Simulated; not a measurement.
# N8Zn4Ge4, a composed functional: a self-consistent calculation at fixed positions

Program: an electronic-structure code (development build), plane waves with its own PAW datasets. The cell matches entry 1528213 of the Crystallography Open Database, at 1.018 times its volume per atom.

## Input

Lengths are in Å, energies in eV and positions fractional. Keys for the starting density, mixing and convergence are left out.

```yaml
crystal:
  lattice:
    - [5.48601, 0.0, 0.0]
    - [0.0, 6.478803, 0.0]
    - [0.0, 0.0, 5.224484]
  atoms:
    - { symbol: "N", position: [0.07, 0.115, 0.365] }
    - { symbol: "N", position: [0.93, 0.885, 0.865] }
    - { symbol: "N", position: [0.43, 0.615, 0.865] }
    - { symbol: "N", position: [0.57, 0.385, 0.365] }
    - { symbol: Zn, position: [0.083, 0.62, 0.0] }
    - { symbol: Zn, position: [0.917, 0.38, 0.5] }
    - { symbol: Zn, position: [0.417, 0.12, 0.5] }
    - { symbol: Zn, position: [0.583, 0.88, 0.0] }
    - { symbol: Ge, position: [0.083, 0.125, 0.0] }
    - { symbol: Ge, position: [0.917, 0.875, 0.5] }
    - { symbol: Ge, position: [0.417, 0.625, 0.5] }
    - { symbol: Ge, position: [0.583, 0.375, 0.0] }
    - { symbol: "N", position: [0.095, 0.64, 0.385] }
    - { symbol: "N", position: [0.905, 0.36, 0.885] }
    - { symbol: "N", position: [0.405, 0.14, 0.885] }
    - { symbol: "N", position: [0.595, 0.86, 0.385] }
kpoints:
  mp_grid: { grid: [4, 3, 4], shift: [0.0, 0.5, 0.5] }
magnetization:
  spin_polarized: false
scf:
  occupations: { method: fermi_dirac }
  lower_state_search: "off"
hamiltonian:
  pseudopotentials: { kind: paw }
  xc: { exchange: rpw86, correlation: pbe }
total_charge: 1
basis:
  ecutwfc: 420
```

## Result

- Free energy: -33819.3173 eV per cell, -2113.7073 eV per atom (its zero depends on the PAW datasets)
- Energy extrapolated to zero smearing: -33819.2221 eV per cell
- Valence electrons: 143
- k-points at the start of the run: 12
- Spin: not polarised

Electrons near each atom are the smooth valence density's integral over a sphere (radii in Å: N 1.02, Zn 1.40, Ge 1.40). The spheres may overlap, only waves up to 11 Å⁻¹ are summed, and the values aren't ionic charges.

| Atom | Electrons |
|---|---|
| N 1 | 4.95 |
| N 2 | 4.95 |
| N 3 | 4.95 |
| N 4 | 4.95 |
| Zn 5 | 11.80 |
| Zn 6 | 11.80 |
| Zn 7 | 11.80 |
| Zn 8 | 11.80 |
| Ge 9 | 13.96 |
| Ge 10 | 13.96 |
| Ge 11 | 13.96 |
| Ge 12 | 13.96 |
| N 13 | 4.98 |
| N 14 | 4.98 |
| N 15 | 4.98 |
| N 16 | 4.98 |

Long-wave Fourier components of the smooth valence density, as its integral over the cell times exp(-iG·r), in electrons:

| h k l | d, Å | Re | Im |
|---|---|---|---|
| 1 1 0 | 4.187 | 5.13 | 0.00 |
| 1 -1 0 | 4.187 | 5.13 | 0.00 |
| 0 1 1 | 4.067 | 0.23 | -6.97 |
| 0 1 -1 | 4.067 | -0.23 | -6.97 |
| 1 1 1 | 3.267 | -0.09 | -2.14 |
| 1 1 -1 | 3.267 | 0.09 | -2.14 |
| 1 -1 1 | 3.267 | -0.09 | -2.14 |
| 1 -1 -1 | 3.267 | 0.09 | -2.14 |
| 0 2 0 | 3.239 | 1.29 | 0.00 |
| 1 2 0 | 2.789 | -47.2 | 0.00 |
| 1 -2 0 | 2.789 | 47.2 | 0.00 |
| 2 0 0 | 2.743 | 47.5 | 0.00 |
| 0 0 2 | 2.612 | 66.4 | 24.4 |
| 2 1 0 | 2.526 | -0.50 | 0.00 |

This state isn't known to be the ground state.
